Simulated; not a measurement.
# Ce4In2Zn10, r2SCAN: a self-consistent calculation at fixed positions

Program: an electronic-structure code (development build), plane waves with its own PAW datasets. The cell is a known structure type with other elements put in, at an estimated volume. It was generated, and needn't be a real material.

## Input

Lengths are in Å, energies in eV and positions fractional. Keys for the starting density, mixing and convergence are left out.

```yaml
crystal:
  lattice:
    - [4.532112, 0.0, 0.0]
    - [2.266056, -8.369622, 0.0]
    - [0.0, 0.0, -9.159399]
  atoms:
    - { symbol: Ce, position: [0.79454, 0.41092, 0.75] }
    - { symbol: Ce, position: [0.20546, 0.58908, 0.25] }
    - { symbol: Ce, position: [0.0, 0.0, 0.0] }
    - { symbol: Ce, position: [0.0, 0.0, 0.5] }
    - { symbol: In, position: [0.44396, 0.11208, 0.75] }
    - { symbol: In, position: [0.55604, 0.88792, 0.25] }
    - { symbol: Zn, position: [0.18546, 0.62908, 0.8919] }
    - { symbol: Zn, position: [0.81454, 0.37092, 0.3919] }
    - { symbol: Zn, position: [0.81454, 0.37092, 0.1081] }
    - { symbol: Zn, position: [0.18546, 0.62908, 0.6081] }
    - { symbol: Zn, position: [0.34409, 0.31182, 0.98378] }
    - { symbol: Zn, position: [0.65591, 0.68818, 0.48378] }
    - { symbol: Zn, position: [0.65591, 0.68818, 0.01622] }
    - { symbol: Zn, position: [0.34409, 0.31182, 0.51622] }
    - { symbol: Zn, position: [0.60342, 0.79316, 0.75] }
    - { symbol: Zn, position: [0.39658, 0.20684, 0.25] }
kpoints:
  mp_grid: { grid: [4, 2, 2], shift: [0.5, 0.0, 0.0] }
magnetization:
  spin_polarized: false
scf:
  occupations: { method: fermi_dirac }
  lower_state_search: standard
hamiltonian:
  pseudopotentials: { kind: paw }
  xc: r2scan
basis:
  ecutwfc: 500
```

## Result

- Free energy: -70844.6413 eV per cell, -4427.7901 eV per atom (its zero depends on the PAW datasets)
- Energy extrapolated to zero smearing: -70844.2067 eV per cell
- Valence electrons: 194
- k-points at the start of the run: 8
- Spin: not polarised

Electrons near each atom are the smooth valence density's integral over a sphere (radii in Å: Ce 1.40, In 1.40, Zn 1.40). The spheres may overlap, only waves up to 11 Å⁻¹ are summed, and the values aren't ionic charges.

| Atom | Electrons |
|---|---|
| Ce 1 | 9.26 |
| Ce 2 | 9.26 |
| Ce 3 | 9.16 |
| Ce 4 | 9.16 |
| In 5 | 11.63 |
| In 6 | 11.63 |
| Zn 7 | 11.33 |
| Zn 8 | 11.33 |
| Zn 9 | 11.33 |
| Zn 10 | 11.33 |
| Zn 11 | 11.37 |
| Zn 12 | 11.37 |
| Zn 13 | 11.37 |
| Zn 14 | 11.37 |
| Zn 15 | 11.23 |
| Zn 16 | 11.23 |

Long-wave Fourier components of the smooth valence density, as its integral over the cell times exp(-iG·r), in electrons:

| h k l | d, Å | Re | Im |
|---|---|---|---|
| 0 1 0 | 8.370 | -21.1 | 0.00 |
| 0 1 1 | 6.179 | -12.2 | 0.00 |
| 0 1 -1 | 6.179 | 12.2 | 0.00 |
| 0 0 2 | 4.580 | 7.74 | 0.00 |
| 1 0 0 | 4.375 | -22.3 | 0.00 |
| 1 1 0 | 4.375 | -22.3 | 0.00 |
| 0 2 0 | 4.185 | -23.8 | 0.00 |
| 0 1 2 | 4.018 | -14.9 | 0.00 |
| 0 1 -2 | 4.018 | -14.9 | 0.00 |
| 1 0 1 | 3.947 | 7.65 | 0.00 |
| 1 0 -1 | 3.947 | -7.65 | 0.00 |
| 1 1 1 | 3.947 | -7.65 | 0.00 |
| 1 1 -1 | 3.947 | 7.65 | 0.00 |
| 0 2 1 | 3.806 | 18.1 | 0.00 |

This state isn't known to be the ground state.
